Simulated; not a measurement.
# Rb2F6Ge, PBE: a self-consistent calculation at fixed positions

Program: an electronic-structure code (development build), plane waves with its own PAW datasets. The cell is strained, with displaced atoms. It was generated, and needn't be a real material.

## Input

Lengths are in Å, energies in eV and positions fractional. Keys for the starting density, mixing and convergence are left out.

```yaml
crystal:
  lattice:
    - [5.719301, -0.087078, -0.090958]
    - [-2.935062, 5.088755, -0.004197]
    - [-0.07486, -0.047209, 4.729135]
  atoms:
    - { symbol: Rb, position: [0.319397, 0.670115, 0.675538], spin: 0.1111 }
    - { symbol: Rb, position: [0.634827, 0.305012, 0.259497], spin: 0.1111 }
    - { symbol: F, position: [0.143569, 0.853217, 0.208957], spin: 0.1111 }
    - { symbol: F, position: [0.139825, 0.2947, 0.204521], spin: 0.1111 }
    - { symbol: F, position: [0.707832, 0.879501, 0.217342], spin: 0.1111 }
    - { symbol: F, position: [0.842905, 0.145931, 0.770803], spin: 0.1111 }
    - { symbol: F, position: [0.272172, 0.128875, 0.794551], spin: 0.1111 }
    - { symbol: F, position: [0.859791, 0.703326, 0.781769], spin: 0.1111 }
    - { symbol: Ge, position: [0.9772, 0.970617, 0.030729], spin: 0.1111 }
kpoints:
  mp_grid: { grid: [4, 4, 4], shift: [0.5, 0.0, 0.0] }
magnetization:
  spin_polarized: true
scf:
  occupations: { method: fermi_dirac, width: 0.0202 }
hamiltonian:
  pseudopotentials: { kind: paw }
  xc: pbe
basis:
  ecutwfc: 420
total_charge: -1.0
```

## Result

- Free energy: -15676.4842 eV per cell, -1741.8316 eV per atom (its zero depends on the PAW datasets)
- Energy extrapolated to zero smearing: -15676.4822 eV per cell
- Valence electrons: 75
- k-points at the start of the run: 32
- Spin: collinear, with every site's spin moment under 0.01 μB

Electrons near each atom are the smooth valence density's integral over a sphere (radii in Å: Rb 1.40, F 0.96, Ge 1.40). The spheres may overlap, only waves up to 11 Å⁻¹ are summed, and the values aren't ionic charges.

| Atom | Electrons |
|---|---|
| Rb 1 | 7.51 |
| Rb 2 | 7.54 |
| F 3 | 6.89 |
| F 4 | 6.79 |
| F 5 | 6.89 |
| F 6 | 6.74 |
| F 7 | 6.77 |
| F 8 | 6.80 |
| Ge 9 | 16.29 |

Long-wave Fourier components of the smooth valence density, as its integral over the cell times exp(-iG·r), in electrons:

| h k l | d, Å | Re | Im |
|---|---|---|---|
| 0 1 0 | 5.043 | 19.6 | 1.35 |
| 1 -1 0 | 5.039 | 15.3 | -0.45 |
| 1 0 0 | 4.908 | 17.8 | 0.83 |
| 0 0 1 | 4.727 | 16.7 | -2.52 |
| 0 1 -1 | 3.485 | 15.4 | 2.47 |
| 1 -1 -1 | 3.479 | 13.9 | -0.64 |
| 1 0 -1 | 3.470 | 12.7 | 1.90 |
| 1 -1 1 | 3.417 | 13.9 | -4.31 |
| 0 1 1 | 3.414 | 11.7 | -2.62 |
| 1 0 1 | 3.342 | 14.1 | 1.72 |
| 1 -2 0 | 2.937 | 7.18 | -1.24 |
| 1 1 0 | 2.860 | 8.21 | 4.76 |
| 2 -1 0 | 2.858 | 7.56 | 0.19 |
| 0 2 0 | 2.521 | -7.05 | 2.32 |

This state isn't known to be the ground state.
